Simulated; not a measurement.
# Cu4Bi4Ba4, PBE: a self-consistent calculation at fixed positions

Program: an electronic-structure code (development build), plane waves with its own PAW datasets. The cell is strained, with displaced atoms. It was generated, and needn't be a real material.

## Input

Lengths are in Å, energies in eV and positions fractional. Keys for the starting density, mixing and convergence are left out.

```yaml
crystal:
  lattice:
    - [7.109148, 4.046181, -0.031077]
    - [-2.342174, 3.998478, 0.029176]
    - [-0.060163, 0.032543, 9.331156]
  atoms:
    - { symbol: Cu, position: [0.168977, 0.482811, 0.749327] }
    - { symbol: Cu, position: [0.649972, 0.975103, 0.74803] }
    - { symbol: Cu, position: [0.332352, 0.010424, 0.260738] }
    - { symbol: Cu, position: [0.825906, 0.481349, 0.255789] }
    - { symbol: Bi, position: [0.182865, 0.506908, 0.250973] }
    - { symbol: Bi, position: [0.672117, 0.023661, 0.2539] }
    - { symbol: Bi, position: [0.338262, 0.021458, 0.75578] }
    - { symbol: Bi, position: [0.830294, 0.505035, 0.755728] }
    - { symbol: Ba, position: [0.997377, 0.990494, 0.011872] }
    - { symbol: Ba, position: [0.490818, 0.513024, 0.994628] }
    - { symbol: Ba, position: [0.000505, 0.998857, 0.516293] }
    - { symbol: Ba, position: [0.501703, 0.484078, 0.514021] }
kpoints:
  mp_grid: { grid: [3, 4, 2], shift: [0.5, 0.0, 0.5] }
magnetization:
  spin_polarized: false
scf:
  occupations: { method: fermi_dirac }
  lower_state_search: "off"
hamiltonian:
  pseudopotentials: { kind: paw }
  xc: pbe
basis:
  ecutwfc: 420
```

## Result

- Free energy: -99891.0661 eV per cell, -8324.2555 eV per atom (its zero depends on the PAW datasets)
- Energy extrapolated to zero smearing: -99891.0362 eV per cell
- Valence electrons: 176
- k-points at the start of the run: 12
- Spin: not polarised

Electrons near each atom are the smooth valence density's integral over a sphere (radii in Å: Cu 1.40, Bi 1.40, Ba 1.40). The spheres may overlap, only waves up to 11 Å⁻¹ are summed, and the values aren't ionic charges.

| Atom | Electrons |
|---|---|
| Cu 1 | 18.43 |
| Cu 2 | 18.48 |
| Cu 3 | 18.45 |
| Cu 4 | 18.46 |
| Bi 5 | 13.05 |
| Bi 6 | 13.04 |
| Bi 7 | 13.12 |
| Bi 8 | 13.04 |
| Ba 9 | 7.38 |
| Ba 10 | 7.40 |
| Ba 11 | 7.37 |
| Ba 12 | 7.38 |

Long-wave Fourier components of the smooth valence density, as the integral over the cell of the density times exp(-iG·r), in electrons:

| h k l | d, Å | Re | Im |
|---|---|---|---|
| 0 0 1 | 9.330 | -1.59 | 1.31 |
| 1 0 0 | 8.179 | -3.90 | -1.15 |
| 1 0 -1 | 6.174 | -0.33 | 1.44 |
| 1 0 1 | 6.128 | 1.31 | -1.84 |
| 0 0 2 | 4.665 | -88.4 | 2.45 |
| 0 1 0 | 4.633 | -0.23 | -4.31 |
| 0 1 1 | 4.171 | -4.61 | 0.74 |
| 0 1 -1 | 4.129 | 2.89 | 2.03 |
| 2 0 0 | 4.090 | -33.1 | 0.31 |
| 1 0 -2 | 4.066 | 2.40 | 2.42 |
| 1 -1 0 | 4.053 | -28.8 | 0.10 |
| 1 0 2 | 4.039 | 3.90 | -1.36 |
| 1 1 0 | 4.010 | -33.8 | -0.79 |
| 2 0 -1 | 3.756 | -21.9 | -6.59 |

This state isn't known to be the ground state.
